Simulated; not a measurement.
# Dy4In2Ge4, PBE +U: a self-consistent calculation at fixed positions

Program: an electronic-structure code (development build), plane waves with its own PAW datasets. The cell is a known structure type with other elements put in, at an estimated volume. It was generated, and needn't be a real material.

## Input

Lengths are in Å, energies in eV and positions fractional. Keys for the starting density, mixing and convergence are left out.

```yaml
crystal:
  lattice:
    - [7.37493919, 0.0, 0.0]
    - [0.0, 7.37493919, 0.0]
    - [0.0, 0.0, 4.23142155]
  atoms:
    - { symbol: Dy, position: [0.17836, 0.67836, 0.5], spin: 5.0 }
    - { symbol: Dy, position: [0.32164, 0.17836, 0.5], spin: -5.0 }
    - { symbol: Dy, position: [0.82164, 0.32164, 0.5], spin: 5.0 }
    - { symbol: Dy, position: [0.67836, 0.82164, 0.5], spin: -5.0 }
    - { symbol: In, position: [0.0, 0.0, 0.0] }
    - { symbol: In, position: [0.5, 0.5, 0.0] }
    - { symbol: Ge, position: [0.37868, 0.87868, 0.0] }
    - { symbol: Ge, position: [0.12132, 0.37868, 0.0] }
    - { symbol: Ge, position: [0.62132, 0.12132, 0.0] }
    - { symbol: Ge, position: [0.87868, 0.62132, 0.0] }
kpoints:
  mp_grid: { grid: [3, 3, 4], shift: [0.5, 0.5, 0.5] }
magnetization:
  spin_polarized: true
scf:
  occupations: { method: fermi_dirac, width: 0.0892 }
hamiltonian:
  pseudopotentials: { kind: paw }
  xc: pbe
  hubbard:
    projectors: all-electron-ortho-atomic
    sites: [{ species: Dy, l: f, u: 3.3, j: 0.65 }]
basis:
  ecutwfc: 420
```

## Result

- Free energy: -70804.5325 eV per cell, -7080.4533 eV per atom (its zero depends on the PAW datasets)
- Energy extrapolated to zero smearing: -70804.4011 eV per cell
- Valence electrons: 162
- k-points at the start of the run: 18 (the crystal's symmetry wasn't imposed)
- Spin: collinear
- Total spin moment of the cell: about 0.0 μB

Electrons near each atom are the smooth valence density's integral over a sphere (radii in Å: Dy 1.40, In 1.40, Ge 1.40). The spheres may overlap, only waves up to 11 Å⁻¹ are summed, and the values aren't ionic charges. The spin moments are the program's own, from other spheres that don't overlap.

| Atom | Electrons | Spin moment, μB |
|---|---|---|
| Dy 1 | 17.88 | 4.47 |
| Dy 2 | 17.88 | -4.47 |
| Dy 3 | 17.88 | 4.47 |
| Dy 4 | 17.88 | -4.47 |
| In 5 | 11.41 | 0.00 |
| In 6 | 11.41 | 0.00 |
| Ge 7 | 13.09 | 0.00 |
| Ge 8 | 13.10 | 0.00 |
| Ge 9 | 13.09 | 0.00 |
| Ge 10 | 13.10 | 0.00 |

Long-wave Fourier components of the smooth valence density, as its integral over the cell times exp(-iG·r), in electrons:

| h k l | d, Å | Re | Im |
|---|---|---|---|
| 1 1 0 | 5.215 | -17.0 | 0.00 |
| 1 -1 0 | 5.215 | -17.0 | 0.00 |
| 0 0 1 | 4.231 | 3.12 | 0.00 |
| 0 2 0 | 3.688 | -16.0 | 0.00 |
| 2 0 0 | 3.688 | -16.0 | 0.00 |
| 1 2 0 | 3.298 | -9.60 | 0.00 |
| 1 -2 0 | 3.298 | 9.60 | 0.00 |
| 2 1 0 | 3.298 | 9.59 | 0.00 |
| 2 -1 0 | 3.298 | -9.59 | 0.00 |
| 1 1 1 | 3.286 | 5.16 | 0.00 |
| 1 1 -1 | 3.286 | 5.18 | 0.00 |
| 1 -1 1 | 3.286 | 5.18 | 0.00 |
| 1 -1 -1 | 3.286 | 5.16 | 0.00 |
| 0 2 1 | 2.780 | 45.4 | 0.00 |

This state isn't known to be the ground state. An open f shell has many self-consistent states, and a run often ends in a higher one.
